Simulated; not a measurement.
# Sn2As2K2, HSE06: a self-consistent calculation at fixed positions

Program: an electronic-structure code (development build), plane waves with its own PAW datasets. The cell is a known structure type with other elements put in, at an estimated volume. It was generated, and needn't be a real material.

## Input

Lengths are in Å, energies in eV and positions fractional. Keys for the starting density, mixing and convergence are left out.

```yaml
crystal:
  lattice:
    - [2.149894, 3.723723, 0.0]
    - [-2.149894, 3.723723, 0.0]
    - [0.0, 0.0, 12.600572]
  atoms:
    - { symbol: Sn, position: [0.0, 0.0, 0.35787] }
    - { symbol: Sn, position: [0.0, 0.0, 0.85787] }
    - { symbol: As, position: [0.33333, 0.33334, 0.4737] }
    - { symbol: As, position: [0.66667, 0.66666, 0.9737] }
    - { symbol: K, position: [0.66667, 0.66666, 0.6437] }
    - { symbol: K, position: [0.33333, 0.33334, 0.1437] }
kpoints:
  mp_grid: { grid: [3, 3, 1], shift: [0, 0, 0] }
magnetization:
  spin_polarized: false
scf:
  occupations: { method: cold, width: 0.0101 }
hamiltonian:
  pseudopotentials: { kind: paw }
  xc: hse06
basis:
  ecutwfc: 420
```

## Result

The hybrid ran on the mesh above. Its free energy and density were then corrected to a 5×5×2 mesh, by adding the change that a PBE run showed between the two meshes.

- Free energy: -24850.7171 eV per cell, -4141.7862 eV per atom (its zero depends on the PAW datasets)
- Valence electrons: 76
- k-points at the start of the run: 3
- Spin: not polarised

Electrons near each atom are the smooth valence density's integral over a sphere (radii in Å: Sn 1.40, As 1.40, K 1.40). The spheres may overlap, only waves up to 11 Å⁻¹ are summed, and the values aren't ionic charges.

| Atom | Electrons |
|---|---|
| Sn 1 | 12.08 |
| Sn 2 | 12.08 |
| As 3 | 13.92 |
| As 4 | 13.92 |
| K 5 | 7.85 |
| K 6 | 7.85 |

Long-wave Fourier components of the smooth valence density, as its integral over the cell times exp(-iG·r), in electrons:

| h k l | d, Å | Re | Im |
|---|---|---|---|
| 0 0 2 | 6.300 | 17.1 | 17.7 |
| 0 1 0 | 3.724 | 1.80 | 0.00 |
| 1 0 0 | 3.724 | 1.80 | 0.00 |
| 1 1 0 | 3.724 | 1.80 | 0.00 |
| 0 1 1 | 3.571 | -11.1 | 13.0 |
| 0 1 -1 | 3.571 | 11.1 | 13.0 |
| 1 0 1 | 3.571 | -11.1 | 13.0 |
| 1 0 -1 | 3.571 | 11.1 | 13.0 |
| 1 1 1 | 3.571 | 11.1 | -13.0 |
| 1 1 -1 | 3.571 | -11.1 | -13.0 |
| 1 0 2 | 3.206 | -12.5 | 18.6 |
| 1 0 -2 | 3.206 | -12.5 | -18.6 |
| 0 1 2 | 3.206 | -12.5 | 18.6 |
| 0 1 -2 | 3.206 | -12.5 | -18.6 |

This state isn't known to be the ground state.
